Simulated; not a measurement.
# V2LaAg3, a composed functional: a self-consistent calculation at fixed positions

Program: an electronic-structure code (development build), plane waves with its own PAW datasets. The cell is a known structure type with other elements put in, at an estimated volume. It was generated, and needn't be a real material.

## Input

Lengths are in Å, energies in eV and positions fractional. Keys for the starting density, mixing and convergence are left out.

```yaml
crystal:
  lattice:
    - [2.778038, 4.811702, 0.0]
    - [-2.778038, 4.811702, 0.0]
    - [0.0, 0.0, 4.513751]
  atoms:
    - { symbol: V, position: [0.3333, 0.3334, 0.0] }
    - { symbol: V, position: [0.6666, 0.6667, 0.0] }
    - { symbol: La, position: [0.0, 0.0, 0.0] }
    - { symbol: Ag, position: [0.5, 0.5, 0.5] }
    - { symbol: Ag, position: [0.5, 0.0, 0.5] }
    - { symbol: Ag, position: [0.0, 0.5, 0.5] }
kpoints:
  mp_grid: { grid: [4, 4, 4], shift: [0.0, 0.0, 0.5] }
magnetization:
  spin_polarized: false
scf:
  occupations: { method: fermi_dirac }
  lower_state_search: "off"
hamiltonian:
  pseudopotentials: { kind: paw }
  xc: { exchange: r2scan, correlation: pbe }
basis:
  ecutwfc: 500
```

## Result

- Free energy: -34905.4213 eV per cell, -5817.5702 eV per atom (its zero depends on the PAW datasets)
- Energy extrapolated to zero smearing: -34905.2795 eV per cell
- Valence electrons: 94
- k-points at the start of the run: 14
- Spin: not polarised

Electrons near each atom are the smooth valence density's integral over a sphere (radii in Å: V 1.40, La 1.40, Ag 1.40). The spheres may overlap, only waves up to 11 Å⁻¹ are summed, and the values aren't ionic charges.

| Atom | Electrons |
|---|---|
| V 1 | 11.92 |
| V 2 | 11.92 |
| La 3 | 8.20 |
| Ag 4 | 18.27 |
| Ag 5 | 18.27 |
| Ag 6 | 18.27 |

Long-wave Fourier components of the smooth valence density, as its integral over the cell times exp(-iG·r), in electrons:

| h k l | d, Å | Re | Im |
|---|---|---|---|
| 0 1 0 | 4.812 | -19.7 | 0.00 |
| 1 0 0 | 4.812 | -19.7 | 0.00 |
| 1 1 0 | 4.812 | -19.7 | 0.00 |
| 0 0 1 | 4.514 | -19.4 | 0.00 |
| 0 1 1 | 3.292 | 9.22 | 0.00 |
| 0 1 -1 | 3.292 | 9.22 | 0.00 |
| 1 0 1 | 3.292 | 9.22 | 0.00 |
| 1 0 -1 | 3.292 | 9.22 | 0.00 |
| 1 1 1 | 3.292 | 9.23 | 0.00 |
| 1 1 -1 | 3.292 | 9.23 | 0.00 |
| 1 -1 0 | 2.778 | 6.91 | 0.01 |
| 1 2 0 | 2.778 | 6.91 | 0.00 |
| 2 1 0 | 2.778 | 6.91 | 0.00 |
| 0 2 0 | 2.406 | 26.9 | 0.00 |

This state isn't known to be the ground state.
